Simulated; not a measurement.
# In6Ni17, PBE: a self-consistent calculation at fixed positions

Program: an electronic-structure code (development build), plane waves with its own PAW datasets. The cell is a crystal's, with a point defect. It was generated, and needn't be a real material.

## Input

Lengths are in Å, energies in eV and positions fractional. Keys for the starting density, mixing and convergence are left out.

```yaml
crystal:
  lattice:
    - [7.160828, 4.366431, 0.054689]
    - [-2.261723, 4.149544, -0.055551]
    - [0.026869, -2.854976, 8.212701]
  atoms:
    - { symbol: In, position: [0.004873, 0.99943, 0.995767] }
    - { symbol: In, position: [0.550729, 0.523594, 0.020857] }
    - { symbol: Ni, position: [0.152337, 0.48108, 0.96228] }
    - { symbol: Ni, position: [0.674202, 0.926836, 0.990205] }
    - { symbol: Ni, position: [0.296023, 0.990766, 0.98299] }
    - { symbol: Ni, position: [0.827345, 0.473212, 0.019372] }
    - { symbol: In, position: [0.083595, 0.204922, 0.438068] }
    - { symbol: In, position: [0.542076, 0.654366, 0.431404] }
    - { symbol: In, position: [0.402211, 0.288951, 0.59427] }
    - { symbol: In, position: [0.899267, 0.846925, 0.572917] }
    - { symbol: Ni, position: [0.33352, 0.391602, 0.257644] }
    - { symbol: Ni, position: [0.772029, 0.856478, 0.261387] }
    - { symbol: Ni, position: [0.334795, 0.931887, 0.26489] }
    - { symbol: Ni, position: [0.058016, 0.663237, 0.261896] }
    - { symbol: Ni, position: [0.52866, 0.099858, 0.256545] }
    - { symbol: Ni, position: [0.189985, 0.130248, 0.749233] }
    - { symbol: Ni, position: [0.700171, 0.646106, 0.762414] }
    - { symbol: Ni, position: [0.482449, 0.778961, 0.735904] }
    - { symbol: Ni, position: [0.978292, 0.378373, 0.762153] }
    - { symbol: Ni, position: [0.186522, 0.644287, 0.735507] }
    - { symbol: Ni, position: [0.725769, 0.192411, 0.753485] }
    - { symbol: Ni, position: [0.225192, 0.722669, 0.482498] }
    - { symbol: Ni, position: [0.791088, 0.260732, 0.489674] }
kpoints:
  mp_grid: { grid: [2, 4, 3], shift: [0.5, 0.0, 0.5] }
magnetization:
  spin_polarized: false
scf:
  occupations: { method: fermi_dirac, width: 0.017 }
  lower_state_search: "off"
hamiltonian:
  pseudopotentials: { kind: paw }
  xc: pbe
basis:
  ecutwfc: 420
```

## Result

- Free energy: -132851.4340 eV per cell, -5776.1493 eV per atom (its zero depends on the PAW datasets)
- Energy extrapolated to zero smearing: -132851.4206 eV per cell
- Valence electrons: 384
- k-points at the start of the run: 12
- Spin: not polarised

Electrons near each atom are the smooth valence density's integral over a sphere (radii in Å: In 1.40, Ni 1.38). The spheres may overlap, only waves up to 11 Å⁻¹ are summed, and the values aren't ionic charges.

| Atom | Electrons |
|---|---|
| In 1 | 11.52 |
| In 2 | 11.61 |
| Ni 3 | 18.11 |
| Ni 4 | 18.02 |
| Ni 5 | 17.72 |
| Ni 6 | 17.85 |
| In 7 | 11.68 |
| In 8 | 11.73 |
| In 9 | 11.68 |
| In 10 | 11.69 |
| Ni 11 | 18.27 |
| Ni 12 | 17.75 |
| Ni 13 | 18.53 |
| Ni 14 | 17.72 |
| Ni 15 | 18.61 |
| Ni 16 | 18.30 |
| Ni 17 | 18.72 |
| Ni 18 | 18.30 |
| Ni 19 | 18.44 |
| Ni 20 | 18.07 |
| Ni 21 | 17.95 |
| Ni 22 | 18.02 |
| Ni 23 | 17.81 |

Long-wave Fourier components of the smooth valence density, as the integral over the cell of the density times exp(-iG·r), in electrons:

| h k l | d, Å | Re | Im |
|---|---|---|---|
| 1 0 0 | 8.276 | 0.73 | -13.5 |
| 0 0 1 | 8.192 | 9.45 | 20.2 |
| 1 0 -1 | 6.333 | 13.0 | -11.2 |
| 1 0 1 | 5.418 | -10.6 | 30.9 |
| 0 1 -1 | 4.563 | -11.8 | 25.7 |
| 0 1 0 | 4.507 | 0.42 | 18.3 |
| 1 1 -1 | 4.150 | -89.7 | -30.3 |
| 2 0 0 | 4.138 | -51.2 | -16.6 |
| 0 0 2 | 4.096 | -37.7 | 19.3 |
| 1 -1 0 | 3.959 | -32.8 | 15.4 |
| 1 1 0 | 3.958 | -19.7 | -8.93 |
| 2 0 -1 | 3.948 | -39.9 | -1.32 |
| 1 0 -2 | 3.920 | 12.2 | 8.86 |
| 1 -1 1 | 3.858 | -22.7 | -10.9 |

This state isn't known to be the ground state. Spin polarisation was switched off, and a magnetic state may lie much lower.
